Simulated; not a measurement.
# ErRh3Si2, PBE: a self-consistent calculation at fixed positions

Program: an electronic-structure code (development build), plane waves with its own PAW datasets. The cell is a known structure type with other elements put in, then strained and with its atoms displaced. It was generated, and needn't be a real material.

## Input

Lengths are in Å, energies in eV and positions fractional. Keys for the starting density, mixing and convergence are left out.

```yaml
crystal:
  lattice:
    - [2.881361, 4.99285, -0.068592]
    - [2.822148, -4.958551, 0.034799]
    - [0.039672, 0.034737, -3.42752]
  atoms:
    - { symbol: Er, position: [0.98798, 0.020486, 0.981993] }
    - { symbol: Rh, position: [0.49163, 0.504762, 0.3879] }
    - { symbol: Rh, position: [0.523465, 0.01404, 0.519702] }
    - { symbol: Rh, position: [0.011095, 0.533032, 0.548308] }
    - { symbol: Si, position: [0.321792, 0.630112, 0.941861] }
    - { symbol: Si, position: [0.645101, 0.371411, 0.006119] }
kpoints:
  mp_grid: { grid: [4, 4, 5], shift: [0.5, 0.5, 0.5] }
magnetization:
  spin_polarized: false
scf:
  occupations: { method: fermi_dirac }
  lower_state_search: "off"
hamiltonian:
  pseudopotentials: { kind: paw }
  xc: pbe
basis:
  ecutwfc: 420
```

## Result

- Free energy: -32569.4787 eV per cell, -5428.2465 eV per atom (its zero depends on the PAW datasets)
- Energy extrapolated to zero smearing: -32569.1643 eV per cell
- Valence electrons: 81
- k-points at the start of the run: 40
- Spin: not polarised

Electrons near each atom are the smooth valence density's integral over a sphere (radii in Å: Er 1.40, Rh 1.40, Si 1.40). The spheres may overlap, only waves up to 11 Å⁻¹ are summed, and the values aren't ionic charges.

| Atom | Electrons |
|---|---|
| Er 1 | 19.95 |
| Rh 2 | 17.06 |
| Rh 3 | 16.40 |
| Rh 4 | 16.61 |
| Si 5 | 4.49 |
| Si 6 | 4.75 |

Long-wave Fourier components of the smooth valence density, as the integral over the cell of the density times exp(-iG·r), in electrons:

| h k l | d, Å | Re | Im |
|---|---|---|---|
| 1 -1 0 | 4.975 | 2.59 | 3.67 |
| 1 0 0 | 4.973 | 1.60 | 1.46 |
| 0 1 0 | 4.923 | 0.84 | -0.25 |
| 0 0 1 | 3.427 | -13.5 | -0.41 |
| 2 -1 0 | 2.881 | 4.74 | 0.15 |
| 1 0 1 | 2.856 | 21.0 | 10.7 |
| 1 -2 0 | 2.852 | 3.93 | 6.79 |
| 1 1 0 | 2.851 | 6.12 | 4.93 |
| 1 -1 1 | 2.849 | 25.5 | -6.88 |
| 0 1 1 | 2.819 | 19.3 | 3.15 |
| 0 1 -1 | 2.806 | 20.1 | -9.40 |
| 1 -1 -1 | 2.796 | 24.8 | 12.3 |
| 1 0 -1 | 2.789 | 20.9 | -9.26 |
| 2 -2 0 | 2.487 | 37.0 | 7.61 |

This state isn't known to be the ground state. Spin polarisation was switched off, and a magnetic state may lie much lower.
